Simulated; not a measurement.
# HgTm, r2SCAN: a self-consistent calculation at fixed positions

Program: an electronic-structure code (development build), plane waves with its own PAW datasets. The cell is a known structure type with other elements put in, at an estimated volume. It was generated, and needn't be a real material.

## Input

Lengths are in Å, energies in eV and positions fractional. Keys for the starting density, mixing and convergence are left out.

```yaml
crystal:
  lattice:
    - [3.800106, 0.0, 0.0]
    - [0.0, 3.800106, 0.0]
    - [0.0, 0.0, 3.800106]
  atoms:
    - { symbol: Hg, position: [0.5, 0.5, 0.5] }
    - { symbol: Tm, position: [0.0, 0.0, 0.0] }
kpoints:
  mp_grid: { grid: [5, 5, 5], shift: [0.5, 0.5, 0.5] }
magnetization:
  spin_polarized: false
scf:
  occupations: { method: fermi_dirac }
hamiltonian:
  pseudopotentials: { kind: paw }
  xc: r2scan
basis:
  ecutwfc: 500
```

## Result

- Free energy: -26751.0613 eV per cell, -13375.5307 eV per atom (its zero depends on the PAW datasets)
- Energy extrapolated to zero smearing: -26750.9048 eV per cell
- Valence electrons: 43
- k-points at the start of the run: 63 (the crystal's symmetry wasn't imposed)
- Spin: not polarised

Electrons near each atom are the smooth valence density's integral over a sphere (radii in Å: Hg 1.40, Tm 1.40). The spheres may overlap, only waves up to 11 Å⁻¹ are summed, and the values aren't ionic charges.

| Atom | Electrons |
|---|---|
| Hg 1 | 18.67 |
| Tm 2 | 20.79 |

Long-wave Fourier components of the smooth valence density, as its integral over the cell times exp(-iG·r), in electrons:

| h k l | d, Å | Re | Im |
|---|---|---|---|
| 0 0 1 | 3.800 | 2.91 | 0.00 |
| 0 1 0 | 3.800 | 2.91 | 0.00 |
| 1 0 0 | 3.800 | 2.91 | 0.00 |
| 0 1 1 | 2.687 | 26.0 | 0.00 |
| 0 1 -1 | 2.687 | 26.0 | 0.00 |
| 1 0 1 | 2.687 | 26.0 | 0.00 |
| 1 0 -1 | 2.687 | 26.0 | 0.00 |
| 1 1 0 | 2.687 | 26.0 | 0.00 |
| 1 -1 0 | 2.687 | 26.0 | 0.00 |
| 1 1 1 | 2.194 | 3.99 | 0.00 |
| 1 1 -1 | 2.194 | 3.99 | 0.00 |
| 1 -1 1 | 2.194 | 3.99 | 0.00 |
| 1 -1 -1 | 2.194 | 3.99 | 0.00 |
| 0 0 2 | 1.900 | 18.2 | 0.00 |

This state isn't known to be the ground state.
